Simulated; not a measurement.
# F6W2, PBE: a self-consistent calculation at fixed positions

Program: an electronic-structure code (development build), plane waves with its own PAW datasets. The cell is a known structure type with other elements put in, then strained and with its atoms displaced. It was generated, and needn't be a real material.

## Input

Lengths are in Å, energies in eV and positions fractional. Keys for the starting density, mixing and convergence are left out.

```yaml
crystal:
  lattice:
    - [2.430068, -4.530122, -0.037595]
    - [2.46244, -1.676778, -4.444528]
    - [5.678084, -0.038578, -0.068893]
  atoms:
    - { symbol: F, position: [0.40858, 0.734508, 0.730584] }
    - { symbol: F, position: [0.135635, 0.373484, 0.750547] }
    - { symbol: F, position: [0.76648, 0.097093, 0.757367] }
    - { symbol: F, position: [0.645461, 0.251342, 0.257225] }
    - { symbol: F, position: [0.889936, 0.618011, 0.258725] }
    - { symbol: F, position: [0.226229, 0.908621, 0.246971] }
    - { symbol: W, position: [0.012638, 0.976814, 0.99651] }
    - { symbol: W, position: [0.482666, 0.516848, 0.522086] }
kpoints:
  mp_grid: { grid: [4, 4, 4], shift: [0.0, 0.5, 0.0] }
magnetization:
  spin_polarized: false
scf:
  occupations: { method: fermi_dirac, width: 0.0217 }
  lower_state_search: "off"
hamiltonian:
  pseudopotentials: { kind: paw }
  xc: pbe
basis:
  ecutwfc: 420
```

## Result

- Free energy: -25615.4722 eV per cell, -3201.9340 eV per atom (its zero depends on the PAW datasets)
- Energy extrapolated to zero smearing: -25615.4645 eV per cell
- Valence electrons: 70
- k-points at the start of the run: 32
- Spin: not polarised

Electrons near each atom are the smooth valence density's integral over a sphere (radii in Å: F 0.96, W 1.40). The spheres may overlap, only waves up to 11 Å⁻¹ are summed, and the values aren't ionic charges.

| Atom | Electrons |
|---|---|
| F 1 | 6.83 |
| F 2 | 6.78 |
| F 3 | 6.75 |
| F 4 | 6.71 |
| F 5 | 6.77 |
| F 6 | 6.74 |
| W 7 | 12.70 |
| W 8 | 12.89 |

Long-wave Fourier components of the smooth valence density, as its integral over the cell times exp(-iG·r), in electrons:

| h k l | d, Å | Re | Im |
|---|---|---|---|
| 0 0 1 | 4.746 | -0.86 | 1.52 |
| 0 1 0 | 4.411 | 0.71 | 1.97 |
| 1 1 1 | 4.348 | -0.90 | 1.51 |
| 1 0 0 | 4.222 | 1.48 | -0.92 |
| 0 1 1 | 3.878 | 21.6 | -1.91 |
| 1 0 1 | 3.813 | 23.0 | -2.92 |
| 1 1 0 | 3.793 | 22.4 | 0.26 |
| 0 1 -1 | 2.828 | 11.5 | 0.77 |
| 1 1 2 | 2.827 | 7.84 | -1.71 |
| 1 0 -1 | 2.750 | 9.67 | 3.01 |
| 1 2 1 | 2.674 | -5.14 | 0.74 |
| 1 -1 0 | 2.622 | 1.13 | 1.13 |
| 2 1 1 | 2.569 | -1.60 | 0.74 |
| 1 0 2 | 2.424 | -2.95 | 1.21 |

This state isn't known to be the ground state.
